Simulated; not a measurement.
# As2O6Ba6B2, a composed functional: a self-consistent calculation at fixed positions

Program: an electronic-structure code (development build), plane waves with its own PAW datasets. The cell is a slab in vacuum. It was generated, and needn't be a real material.

## Input

Lengths are in Å, energies in eV and positions fractional. Keys for the starting density, mixing and convergence are left out.

```yaml
crystal:
  lattice:
    - [5.604366, 0.0, 0.0]
    - [2.793299, 4.861358, 0.0]
    - [0.0, 0.0, 21.318677]
  atoms:
    - { symbol: As, position: [0.006706, 0.994951, 0.209324] }
    - { symbol: As, position: [0.024611, 0.971339, 0.527588] }
    - { symbol: O, position: [0.501901, 0.033348, 0.368136] }
    - { symbol: O, position: [0.946212, 0.534986, 0.04913] }
    - { symbol: O, position: [0.508059, 0.462077, 0.369004] }
    - { symbol: O, position: [0.518404, 0.964321, 0.047393] }
    - { symbol: O, position: [0.061511, 0.47541, 0.371725] }
    - { symbol: O, position: [0.517145, 0.52403, 0.045093] }
    - { symbol: Ba, position: [0.681523, 0.657621, 0.268142] }
    - { symbol: Ba, position: [0.357447, 0.316429, 0.592218] }
    - { symbol: Ba, position: [0.688871, 0.646552, 0.464831] }
    - { symbol: Ba, position: [0.331768, 0.338422, 0.145499] }
    - { symbol: B, position: [0.653026, 0.649728, 0.050019] }
    - { symbol: B, position: [0.346787, 0.310575, 0.368215] }
    - { symbol: Ba, position: [0.018189, 0.990487, 0.371247] }
    - { symbol: Ba, position: [0.983039, 0.001642, 0.048418] }
kpoints:
  mp_grid: { grid: [4, 4, 1], shift: [0.0, 0.0, 0.0] }
magnetization:
  spin_polarized: false
scf:
  occupations: { method: fermi_dirac }
  lower_state_search: "off"
hamiltonian:
  pseudopotentials: { kind: paw }
  xc:
    exchange: { pbe: { weight: 1.0, kappa: 0.652, mu: 0.21 } }
    correlation: pbesol
basis:
  ecutwfc: 420
```

## Result

- Free energy: -49126.4056 eV per cell, -3070.4003 eV per atom (its zero depends on the PAW datasets)
- Energy extrapolated to zero smearing: -49126.3373 eV per cell
- Valence electrons: 132
- k-points at the start of the run: 10
- Spin: not polarised

Electrons near each atom are the smooth valence density's integral over a sphere (radii in Å: As 1.40, O 0.95, Ba 1.40, B 1.15). The spheres may overlap, only waves up to 11 Å⁻¹ are summed, and the values aren't ionic charges.

| Atom | Electrons |
|---|---|
| As 1 | 14.01 |
| As 2 | 13.95 |
| O 3 | 5.86 |
| O 4 | 5.74 |
| O 5 | 5.73 |
| O 6 | 5.66 |
| O 7 | 5.82 |
| O 8 | 5.91 |
| Ba 9 | 7.34 |
| Ba 10 | 7.30 |
| Ba 11 | 7.36 |
| Ba 12 | 7.34 |
| B 13 | 5.10 |
| B 14 | 4.90 |
| Ba 15 | 7.40 |
| Ba 16 | 7.36 |

Long-wave Fourier components of the smooth valence density, as its integral over the cell times exp(-iG·r), in electrons:

| h k l | d, Å | Re | Im |
|---|---|---|---|
| 0 0 1 | 21.319 | -15.3 | -57.5 |
| 0 0 2 | 10.659 | 24.4 | -10.3 |
| 0 0 3 | 7.106 | 7.41 | -15.2 |
| 0 0 4 | 5.330 | 0.88 | -24.2 |
| 0 1 0 | 4.861 | 12.4 | 2.04 |
| 1 0 0 | 4.859 | 12.3 | -0.06 |
| 1 1 0 | 4.852 | 13.3 | 1.35 |
| 0 1 1 | 4.740 | -2.70 | -3.18 |
| 0 1 -1 | 4.740 | -8.63 | 6.40 |
| 1 0 1 | 4.738 | -2.26 | -1.90 |
| 1 0 -1 | 4.738 | -9.46 | 10.0 |
| 1 1 1 | 4.731 | -8.46 | -7.90 |
| 1 1 -1 | 4.731 | -2.87 | 2.40 |
| 0 1 2 | 4.423 | -4.74 | -3.05 |

This state isn't known to be the ground state.
